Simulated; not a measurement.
# Si3Ru2La2, PBE: a self-consistent calculation at fixed positions

Program: an electronic-structure code (development build), plane waves with its own PAW datasets. The cell is a crystal's, with a point defect. It was generated, and needn't be a real material.

## Input

Lengths are in Å, energies in eV and positions fractional. Keys for the starting density, mixing and convergence are left out.

```yaml
crystal:
  lattice:
    - [4.499979, -0.138889, 0.005485]
    - [-0.125997, 4.108917, 0.084134]
    - [-1.760858, 0.222315, 7.989049]
  atoms:
    - { symbol: Si, position: [0.027281, 0.187122, 0.101857] }
    - { symbol: Si, position: [0.966047, 0.784711, 0.898569] }
    - { symbol: Ru, position: [0.100241, 0.196605, 0.375043] }
    - { symbol: Ru, position: [0.914941, 0.697, 0.638829] }
    - { symbol: La, position: [0.419532, 0.237296, 0.816919] }
    - { symbol: La, position: [0.573263, 0.705665, 0.19746] }
    - { symbol: Si, position: [0.69835, 0.250471, 0.487877] }
kpoints:
  mp_grid: { grid: [4, 5, 3], shift: [0.0, 0.5, 0.5] }
magnetization:
  spin_polarized: false
scf:
  occupations: { method: fermi_dirac }
  lower_state_search: "off"
hamiltonian:
  pseudopotentials: { kind: paw }
  xc: pbe
basis:
  ecutwfc: 420
```

## Result

- Free energy: -26166.6786 eV per cell, -3738.0969 eV per atom (its zero depends on the PAW datasets)
- Energy extrapolated to zero smearing: -26166.5684 eV per cell
- Valence electrons: 66
- k-points at the start of the run: 31
- Spin: not polarised

Electrons near each atom are the smooth valence density's integral over a sphere (radii in Å: Si 1.40, Ru 1.40, La 1.40). The spheres may overlap, only waves up to 11 Å⁻¹ are summed, and the values aren't ionic charges.

| Atom | Electrons |
|---|---|
| Si 1 | 3.75 |
| Si 2 | 3.86 |
| Ru 3 | 15.31 |
| Ru 4 | 15.32 |
| La 5 | 8.28 |
| La 6 | 8.28 |
| Si 7 | 3.78 |

Long-wave Fourier components of the smooth valence density, as its integral over the cell times exp(-iG·r), in electrons:

| h k l | d, Å | Re | Im |
|---|---|---|---|
| 0 0 1 | 7.986 | -11.2 | 0.29 |
| 1 0 0 | 4.391 | 13.0 | 0.99 |
| 1 0 -1 | 4.247 | -9.10 | -2.61 |
| 0 1 0 | 4.100 | 0.05 | -2.10 |
| 0 0 2 | 3.993 | -7.81 | 1.30 |
| 0 1 1 | 3.711 | -7.80 | -1.96 |
| 0 1 -1 | 3.588 | 8.46 | 5.70 |
| 1 0 1 | 3.544 | -17.4 | 0.43 |
| 1 0 -2 | 3.326 | -9.06 | 1.11 |
| 1 -1 0 | 3.077 | 14.6 | -5.19 |
| 1 -1 -1 | 3.062 | -22.3 | 7.23 |
| 1 1 0 | 2.923 | -11.4 | -3.23 |
| 0 1 2 | 2.922 | 22.4 | 4.01 |
| 1 1 -1 | 2.850 | 22.6 | 7.19 |

This state isn't known to be the ground state.
